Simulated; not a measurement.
# K2Cu2O4, r2SCAN +U: a self-consistent calculation at fixed positions

Program: an electronic-structure code (development build), plane waves with its own PAW datasets. The cell matches entry 1527505 of the Crystallography Open Database, at 1.036 times its volume per atom.

## Input

Lengths are in Å, energies in eV and positions fractional. Keys for the starting density, mixing and convergence are left out.

```yaml
crystal:
  lattice:
    - [2.21082727, 5.94444404, 0.0]
    - [2.21082727, -5.94444404, 0.0]
    - [0.0, 0.0, -5.48406582]
  atoms:
    - { symbol: K, position: [0.3, 0.7, 0.75] }
    - { symbol: K, position: [0.7, 0.3, 0.25] }
    - { symbol: Cu, position: [0.0, 0.0, 0.75] }
    - { symbol: Cu, position: [0.0, 0.0, 0.25] }
    - { symbol: O, position: [0.106, 0.894, 0.0] }
    - { symbol: O, position: [0.894, 0.106, 0.5] }
    - { symbol: O, position: [0.894, 0.106, 0.0] }
    - { symbol: O, position: [0.106, 0.894, 0.5] }
kpoints:
  mp_grid: { grid: [4, 4, 4], shift: [0.5, 0.5, 0.0] }
magnetization:
  spin_polarized: true
scf:
  occupations: { method: fermi_dirac }
hamiltonian:
  pseudopotentials: { kind: paw }
  xc: r2scan
  hubbard:
    projectors: all-electron-ortho-atomic
    sites: [{ species: Cu, l: d, u_eff: 1.03 }]
basis:
  ecutwfc: 500
```

## Result

- Free energy: -18619.9139 eV per cell, -2327.4892 eV per atom (its zero depends on the PAW datasets)
- Energy extrapolated to zero smearing: -18619.9130 eV per cell
- Valence electrons: 80
- k-points at the start of the run: 18
- Spin: collinear, with every site's spin moment under 0.01 μB

Electrons near each atom are the smooth valence density's integral over a sphere (radii in Å: K 1.40, Cu 1.40, O 0.95). The spheres may overlap, only waves up to 11 Å⁻¹ are summed, and the values aren't ionic charges.

| Atom | Electrons |
|---|---|
| K 1 | 7.86 |
| K 2 | 7.86 |
| Cu 3 | 19.61 |
| Cu 4 | 19.61 |
| O 5 | 5.62 |
| O 6 | 5.62 |
| O 7 | 5.62 |
| O 8 | 5.62 |

Long-wave Fourier components of the smooth valence density, as its integral over the cell times exp(-iG·r), in electrons:

| h k l | d, Å | Re | Im |
|---|---|---|---|
| 1 -1 0 | 5.944 | 28.2 | 0.00 |
| 0 1 0 | 4.144 | 44.8 | 0.00 |
| 1 0 0 | 4.144 | 44.8 | 0.00 |
| 1 -1 1 | 4.031 | -7.39 | 0.00 |
| 1 -1 -1 | 4.031 | 7.39 | 0.00 |
| 0 1 1 | 3.306 | -10.5 | 0.00 |
| 0 1 -1 | 3.306 | 10.5 | 0.00 |
| 1 0 1 | 3.306 | 10.5 | 0.00 |
| 1 0 -1 | 3.306 | -10.5 | 0.00 |
| 2 -2 0 | 2.972 | 15.6 | 0.00 |
| 1 -2 0 | 2.951 | 29.2 | 0.00 |
| 2 -1 0 | 2.951 | 29.2 | 0.00 |
| 0 0 2 | 2.742 | -19.8 | 0.00 |
| 2 -2 1 | 2.613 | 8.40 | 0.00 |

This state isn't known to be the ground state.
